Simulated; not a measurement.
# BaTiO3, ωPBEh: a self-consistent calculation at fixed positions

Program: an electronic-structure code (development build), plane waves with its own PAW datasets. The cell matches entry 1559963 of the Crystallography Open Database, at 1.002 times its volume per atom.

## Input

Lengths are in Å, energies in eV and positions fractional. Keys for the starting density, mixing and convergence are left out.

```yaml
crystal:
  lattice:
    - [4.03739894, 0.0, 0.0]
    - [0.0, 4.03739894, 0.0]
    - [0.0, 0.0, 4.03739894]
  atoms:
    - { symbol: Ba, position: [0.0, 0.0, 0.0] }
    - { symbol: Ti, position: [0.5, 0.5, 0.5], spin: 1.0 }
    - { symbol: O, position: [0.5, 0.5, 0.0] }
    - { symbol: O, position: [0.0, 0.5, 0.5] }
    - { symbol: O, position: [0.5, 0.0, 0.5] }
kpoints:
  mp_grid: { grid: [3, 3, 3], shift: [0, 0, 0] }
magnetization:
  spin_polarized: true
scf:
  occupations: { method: cold, width: 0.0319 }
hamiltonian:
  pseudopotentials: { kind: paw }
  xc: wpbeh
basis:
  ecutwfc: 420
```

## Result

The hybrid ran on the mesh above. Its free energy and density were then corrected to a 5×5×5 mesh, by adding the change that a PBE run showed between the two meshes.

- Free energy: -10160.9387 eV per cell, -2032.1877 eV per atom (its zero depends on the PAW datasets)
- Valence electrons: 40
- k-points at the start of the run: 4
- Spin: collinear, with every site's spin moment under 0.01 μB

Electrons near each atom are the smooth valence density's integral over a sphere (radii in Å: Ba 1.40, Ti 1.40, O 0.95). The spheres may overlap, only waves up to 11 Å⁻¹ are summed, and the values aren't ionic charges.

| Atom | Electrons |
|---|---|
| Ba 1 | 7.41 |
| Ti 2 | 11.44 |
| O 3 | 5.73 |
| O 4 | 5.73 |
| O 5 | 5.73 |

Long-wave Fourier components of the smooth valence density, as its integral over the cell times exp(-iG·r), in electrons:

| h k l | d, Å | Re | Im |
|---|---|---|---|
| 0 0 1 | 4.037 | -8.48 | 0.00 |
| 0 1 0 | 4.037 | -8.48 | 0.00 |
| 1 0 0 | 4.037 | -8.48 | 0.00 |
| 0 1 1 | 2.855 | 5.48 | 0.00 |
| 0 1 -1 | 2.855 | 5.48 | 0.00 |
| 1 0 1 | 2.855 | 5.48 | 0.00 |
| 1 0 -1 | 2.855 | 5.48 | 0.00 |
| 1 1 0 | 2.855 | 5.48 | 0.00 |
| 1 -1 0 | 2.855 | 5.48 | 0.00 |
| 1 1 1 | 2.331 | 7.25 | 0.00 |
| 1 1 -1 | 2.331 | 7.25 | 0.00 |
| 1 -1 1 | 2.331 | 7.25 | 0.00 |
| 1 -1 -1 | 2.331 | 7.25 | 0.00 |
| 0 0 2 | 2.019 | 15.0 | 0.00 |

This state isn't known to be the ground state. A hybrid can settle in a wrong state on a partly filled d or f shell, so these values are doubtful.
